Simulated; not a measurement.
# MnAu, r2SCAN: a self-consistent calculation at fixed positions

Program: an electronic-structure code (development build), plane waves with its own PAW datasets. The cell is a crystal's, with a point defect. It was generated, and needn't be a real material.

## Input

Lengths are in Å, energies in eV and positions fractional. Keys for the starting density, mixing and convergence are left out.

```yaml
crystal:
  lattice:
    - [0.072694, 3.285555, 0.007353]
    - [3.316253, 0.072694, -0.024978]
    - [1.726518, 1.669691, -4.162601]
  atoms:
    - { symbol: Mn, position: [0.690397, 0.719503, 0.644793] }
    - { symbol: Au, position: [0.991794, 0.040583, 0.008124] }
kpoints:
  mp_grid: { grid: [6, 6, 4], shift: [0.5, 0.5, 0.5] }
magnetization:
  spin_polarized: false
scf:
  occupations: { method: fermi_dirac, width: 0.0661 }
  lower_state_search: "off"
hamiltonian:
  pseudopotentials: { kind: paw }
  xc: r2scan
basis:
  ecutwfc: 500
```

## Result

- Free energy: -17063.6031 eV per cell, -8531.8016 eV per atom (its zero depends on the PAW datasets)
- Energy extrapolated to zero smearing: -17063.5551 eV per cell
- Valence electrons: 34
- k-points at the start of the run: 72
- Spin: not polarised

Electrons near each atom are the smooth valence density's integral over a sphere (radii in Å: Mn 1.40, Au 1.40). The spheres may overlap, only waves up to 11 Å⁻¹ are summed, and the values aren't ionic charges.

| Atom | Electrons |
|---|---|
| Mn 1 | 13.98 |
| Au 2 | 17.77 |

Long-wave Fourier components of the smooth valence density, as its integral over the cell times exp(-iG·r), in electrons:

| h k l | d, Å | Re | Im |
|---|---|---|---|
| 0 0 1 | 4.153 | 7.15 | 8.81 |
| 0 1 1 | 3.094 | 4.53 | -11.5 |
| 0 1 0 | 3.062 | 9.50 | 7.22 |
| 1 0 0 | 3.059 | 8.04 | 10.3 |
| 1 0 1 | 3.048 | 6.53 | -8.91 |
| 1 1 1 | 2.385 | 17.1 | -5.27 |
| 1 -1 0 | 2.282 | 16.6 | 4.14 |
| 0 1 2 | 2.141 | 15.4 | -3.20 |
| 1 0 -1 | 2.122 | 15.4 | -1.47 |
| 1 0 2 | 2.111 | 15.5 | 0.61 |
| 0 1 -1 | 2.109 | 14.6 | -5.15 |
| 0 0 2 | 2.077 | 5.44 | -8.23 |
| 1 1 2 | 2.075 | 4.66 | 5.12 |
| 1 1 0 | 2.062 | 0.70 | -5.60 |

This state isn't known to be the ground state.
